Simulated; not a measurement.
# SeCu, PBE: a self-consistent calculation at fixed positions

Program: an electronic-structure code (development build), plane waves with its own PAW datasets. The system is an isolated atom, molecule or cluster in a periodic box.

## Input

Lengths are in Å, energies in eV and positions fractional. Keys for the starting density, mixing and convergence are left out.

```yaml
crystal:
  lattice:
    - [8.622114, 0.0, 0.0]
    - [0.0, 6.796425, 0.0]
    - [0.0, 0.0, 10.937232]
  atoms:
    - { symbol: Se, position: [0.371227, 0.154391, 0.059829] }
    - { symbol: Cu, position: [0.481285, 0.295823, 0.820148] }
kpoints:
  mp_grid: { grid: [1, 1, 1], shift: [0.0, 0.0, 0.0] }
magnetization:
  spin_polarized: false
scf:
  occupations: { method: fermi_dirac }
  lower_state_search: "off"
hamiltonian:
  pseudopotentials: { kind: paw }
  xc: pbe
basis:
  ecutwfc: 420
```

## Result

- Free energy: -12089.6037 eV per cell, -6044.8018 eV per atom (its zero depends on the PAW datasets)
- Energy extrapolated to zero smearing: -12089.4903 eV per cell
- Valence electrons: 35
- k-points at the start of the run: 1
- Spin: not polarised

Electrons near each atom are the smooth valence density's integral over a sphere (radii in Å: Se 1.40, Cu 1.40). The spheres may overlap, only waves up to 11 Å⁻¹ are summed, and the values aren't ionic charges.

| Atom | Electrons |
|---|---|
| Se 1 | 14.54 |
| Cu 2 | 17.83 |

Long-wave Fourier components of the smooth valence density, as its integral over the cell times exp(-iG·r), in electrons:

| h k l | d, Å | Re | Im |
|---|---|---|---|
| 0 0 1 | 10.937 | 22.5 | 10.9 |
| 1 0 0 | 8.622 | -28.5 | -13.2 |
| 0 1 0 | 6.796 | 3.34 | -29.2 |
| 1 0 1 | 6.771 | -19.0 | -23.0 |
| 1 0 -1 | 6.771 | -15.1 | 1.33 |
| 0 1 1 | 5.773 | 16.1 | -25.4 |
| 0 1 -1 | 5.773 | -5.35 | -10.8 |
| 0 0 2 | 5.469 | -0.52 | 3.83 |
| 1 1 0 | 5.338 | -10.9 | 19.2 |
| 1 -1 0 | 5.338 | 9.63 | -29.4 |
| 1 1 1 | 4.797 | -25.3 | 16.5 |
| 1 1 -1 | 4.797 | 2.94 | 1.80 |
| 1 -1 1 | 4.797 | 14.6 | -14.0 |
| 1 -1 -1 | 4.797 | -3.68 | -23.9 |

This state isn't known to be the ground state.
